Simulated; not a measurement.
# Ba2S6Ti2, PBE +U: a self-consistent calculation at fixed positions

Program: an electronic-structure code (development build), plane waves with its own PAW datasets. The cell matches entry 2310546 of the Crystallography Open Database, at 1.024 times its volume per atom.

## Input

Lengths are in Å, energies in eV and positions fractional. Keys for the starting density, mixing and convergence are left out.

```yaml
crystal:
  lattice:
    - [6.811132, 0.0, 0.0]
    - [-3.405566, 5.898614, 0.0]
    - [0.0, 0.0, 5.823427]
  atoms:
    - { symbol: Ba, position: [0.6667, 0.3333, 0.25] }
    - { symbol: Ba, position: [0.3334, 0.6667, 0.75] }
    - { symbol: S, position: [0.1667, 0.8333, 0.25] }
    - { symbol: S, position: [0.3334, 0.1667, 0.75] }
    - { symbol: S, position: [0.1667, 0.3334, 0.25] }
    - { symbol: S, position: [0.8333, 0.1667, 0.75] }
    - { symbol: S, position: [0.6666, 0.8333, 0.25] }
    - { symbol: S, position: [0.8333, 0.6666, 0.75] }
    - { symbol: Ti, position: [0.0, 0.0, 0.5], spin: 1.0 }
    - { symbol: Ti, position: [0.0, 0.0, 0.0], spin: 1.0 }
kpoints:
  mp_grid: { grid: [3, 3, 3], shift: [0.0, 0.0, 0.5] }
magnetization:
  spin_polarized: true
scf:
  occupations: { method: fermi_dirac }
hamiltonian:
  pseudopotentials: { kind: paw }
  xc: pbe
  hubbard:
    sites: [{ species: Ti, l: d, u_eff: 2.27 }]
    projectors: all-electron-ortho-atomic
basis:
  ecutwfc: 420
```

## Result

- Free energy: -22323.3975 eV per cell, -2232.3397 eV per atom (its zero depends on the PAW datasets)
- Energy extrapolated to zero smearing: -22323.3726 eV per cell
- Valence electrons: 80
- k-points at the start of the run: 8
- Spin: collinear, with every site's spin moment under 0.01 μB

Electrons near each atom are the smooth valence density's integral over a sphere (radii in Å: Ba 1.40, S 1.32, Ti 1.40). The spheres may overlap, only waves up to 11 Å⁻¹ are summed, and the values aren't ionic charges.

| Atom | Electrons |
|---|---|
| Ba 1 | 7.29 |
| Ba 2 | 7.29 |
| S 3 | 5.37 |
| S 4 | 5.37 |
| S 5 | 5.37 |
| S 6 | 5.37 |
| S 7 | 5.37 |
| S 8 | 5.37 |
| Ti 9 | 11.03 |
| Ti 10 | 11.03 |

Long-wave Fourier components of the smooth valence density, as its integral over the cell times exp(-iG·r), in electrons:

| h k l | d, Å | Re | Im |
|---|---|---|---|
| 0 1 0 | 5.899 | 18.2 | 0.00 |
| 1 0 0 | 5.899 | 18.2 | 0.00 |
| 1 -1 0 | 5.899 | 18.2 | 0.00 |
| 0 1 1 | 4.144 | -2.39 | 0.00 |
| 0 1 -1 | 4.144 | 2.39 | 0.00 |
| 1 0 1 | 4.144 | 2.38 | 0.00 |
| 1 0 -1 | 4.144 | -2.38 | 0.00 |
| 1 -1 1 | 4.144 | -2.38 | 0.00 |
| 1 -1 -1 | 4.144 | 2.38 | 0.00 |
| 1 1 0 | 3.406 | 17.5 | 0.00 |
| 1 -2 0 | 3.406 | 17.5 | 0.00 |
| 2 -1 0 | 3.406 | 17.5 | -0.01 |
| 0 2 0 | 2.949 | 3.17 | 0.00 |
| 2 0 0 | 2.949 | 3.18 | 0.00 |

This state isn't known to be the ground state.
